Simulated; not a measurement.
# Mg2C2Nd, r2SCAN: a self-consistent calculation at fixed positions

Program: an electronic-structure code (development build), plane waves with its own PAW datasets. The cell is a known structure type with other elements put in, then strained and with its atoms displaced. It was generated, and needn't be a real material.

## Input

Lengths are in Å, energies in eV and positions fractional. Keys for the starting density, mixing and convergence are left out.

```yaml
crystal:
  lattice:
    - [-0.037294, 3.788175, 0.057549]
    - [3.828361, -0.037294, -0.074485]
    - [1.996762, 1.797229, -5.253706]
  atoms:
    - { symbol: Mg, position: [0.752059, 0.254429, 0.519543], spin: 0.0 }
    - { symbol: Mg, position: [0.270286, 0.76381, 0.493238], spin: 0.0 }
    - { symbol: C, position: [0.351095, 0.368482, 0.245722], spin: 0.0 }
    - { symbol: C, position: [0.630906, 0.647695, 0.728423], spin: 0.0 }
    - { symbol: Nd, position: [0.932417, 0.989231, 0.046093], spin: 3.0 }
kpoints:
  mp_grid: { grid: [5, 5, 4], shift: [0.5, 0.5, 0.5] }
magnetization:
  spin_polarized: true
scf:
  occupations: { method: gaussian, width: 0.1437 }
hamiltonian:
  pseudopotentials: { kind: paw }
  xc: r2scan
basis:
  ecutwfc: 500
```

## Result

- Free energy: -11699.1982 eV per cell, -2339.8396 eV per atom (its zero depends on the PAW datasets)
- Energy extrapolated to zero smearing: -11699.1889 eV per cell
- Valence electrons: 42
- k-points at the start of the run: 50
- Spin: collinear
- Total spin moment of the cell: about 3.4 μB

Electrons near each atom are the smooth valence density's integral over a sphere (radii in Å: Mg 1.40, C 1.06, Nd 1.40). The spheres may overlap, only waves up to 11 Å⁻¹ are summed, and the values aren't ionic charges. The spin moments are the program's own, from other spheres that don't overlap.

| Atom | Electrons | Spin moment, μB |
|---|---|---|
| Mg 1 | 9.50 | 0.00 |
| Mg 2 | 9.52 | 0.00 |
| C 3 | 3.52 | 0.01 |
| C 4 | 3.53 | -0.01 |
| Nd 5 | 11.48 | 3.15 |

Long-wave Fourier components of the smooth valence density, as its integral over the cell times exp(-iG·r), in electrons:

| h k l | d, Å | Re | Im |
|---|---|---|---|
| 0 0 1 | 5.240 | -7.60 | -2.34 |
| 0 1 1 | 3.639 | 4.36 | -2.03 |
| 1 0 0 | 3.595 | 2.68 | 3.18 |
| 0 1 0 | 3.550 | 4.64 | 0.72 |
| 1 0 1 | 3.528 | 3.21 | 0.49 |
| 1 -1 0 | 2.717 | -4.07 | 2.63 |
| 1 1 1 | 2.666 | -3.84 | 3.73 |
| 0 1 2 | 2.631 | 5.95 | -2.09 |
| 0 0 2 | 2.620 | 13.6 | -4.72 |
| 1 0 -1 | 2.606 | 9.24 | 3.40 |
| 0 1 -1 | 2.532 | 6.45 | 1.41 |
| 1 0 2 | 2.531 | 9.18 | -0.37 |
| 1 -1 -1 | 2.461 | 16.6 | 3.32 |
| 1 1 2 | 2.382 | 17.3 | -3.01 |

This state isn't known to be the ground state. An open f shell has many self-consistent states, and a run often ends in a higher one.
